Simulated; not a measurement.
# Zn2P2Ca, PBEsol: a self-consistent calculation at fixed positions

Program: an electronic-structure code (development build), plane waves with its own PAW datasets. The cell is a crystal's, with a point defect. It was generated, and needn't be a real material.

## Input

Lengths are in Å, energies in eV and positions fractional. Keys for the starting density, mixing and convergence are left out.

```yaml
crystal:
  lattice:
    - [2.014162, 3.602242, 0.034558]
    - [-2.013815, 3.602042, -0.005667]
    - [0.068097, 0.028239, 7.005741]
  atoms:
    - { symbol: Zn, position: [0.326403, 0.354052, 0.618923] }
    - { symbol: P, position: [0.70823, 0.653503, 0.344238] }
    - { symbol: P, position: [0.372642, 0.323557, 0.236366] }
    - { symbol: Zn, position: [0.686788, 0.692575, 0.748691] }
    - { symbol: Ca, position: [0.997128, 0.972504, 0.022811] }
kpoints:
  mp_grid: { grid: [5, 5, 3], shift: [0.5, 0.0, 0.5] }
magnetization:
  spin_polarized: false
scf:
  occupations: { method: gaussian, width: 0.2366 }
  lower_state_search: "off"
hamiltonian:
  pseudopotentials: { kind: paw }
  xc: pbesol
basis:
  ecutwfc: 420
```

## Result

- Free energy: -9835.6721 eV per cell, -1967.1344 eV per atom (its zero depends on the PAW datasets)
- Energy extrapolated to zero smearing: -9835.6459 eV per cell
- Valence electrons: 44
- k-points at the start of the run: 38
- Spin: not polarised

Electrons near each atom are the smooth valence density's integral over a sphere (radii in Å: Zn 1.40, P 1.39, Ca 1.40). The spheres may overlap, only waves up to 11 Å⁻¹ are summed, and the values aren't ionic charges.

| Atom | Electrons |
|---|---|
| Zn 1 | 11.18 |
| P 2 | 4.32 |
| P 3 | 4.57 |
| Zn 4 | 11.28 |
| Ca 5 | 8.56 |

Long-wave Fourier components of the smooth valence density, as its integral over the cell times exp(-iG·r), in electrons:

| h k l | d, Å | Re | Im |
|---|---|---|---|
| 0 0 1 | 7.005 | -1.55 | 9.86 |
| 1 1 0 | 3.602 | -6.65 | 3.75 |
| 0 1 0 | 3.515 | -4.89 | 2.17 |
| 1 0 0 | 3.515 | -3.64 | 0.99 |
| 0 0 2 | 3.502 | -5.57 | -9.31 |
| 1 1 1 | 3.214 | 10.6 | -11.6 |
| 1 1 -1 | 3.193 | 7.64 | 4.36 |
| 1 0 1 | 3.169 | 6.24 | -0.61 |
| 0 1 -1 | 3.159 | 13.8 | 10.6 |
| 0 1 1 | 3.125 | 6.27 | -0.75 |
| 1 0 -1 | 3.116 | 11.3 | 9.63 |
| 1 1 2 | 2.521 | 18.3 | 7.21 |
| 1 0 2 | 2.508 | 0.43 | -4.95 |
| 1 1 -2 | 2.501 | 2.39 | 4.47 |

This state isn't known to be the ground state.
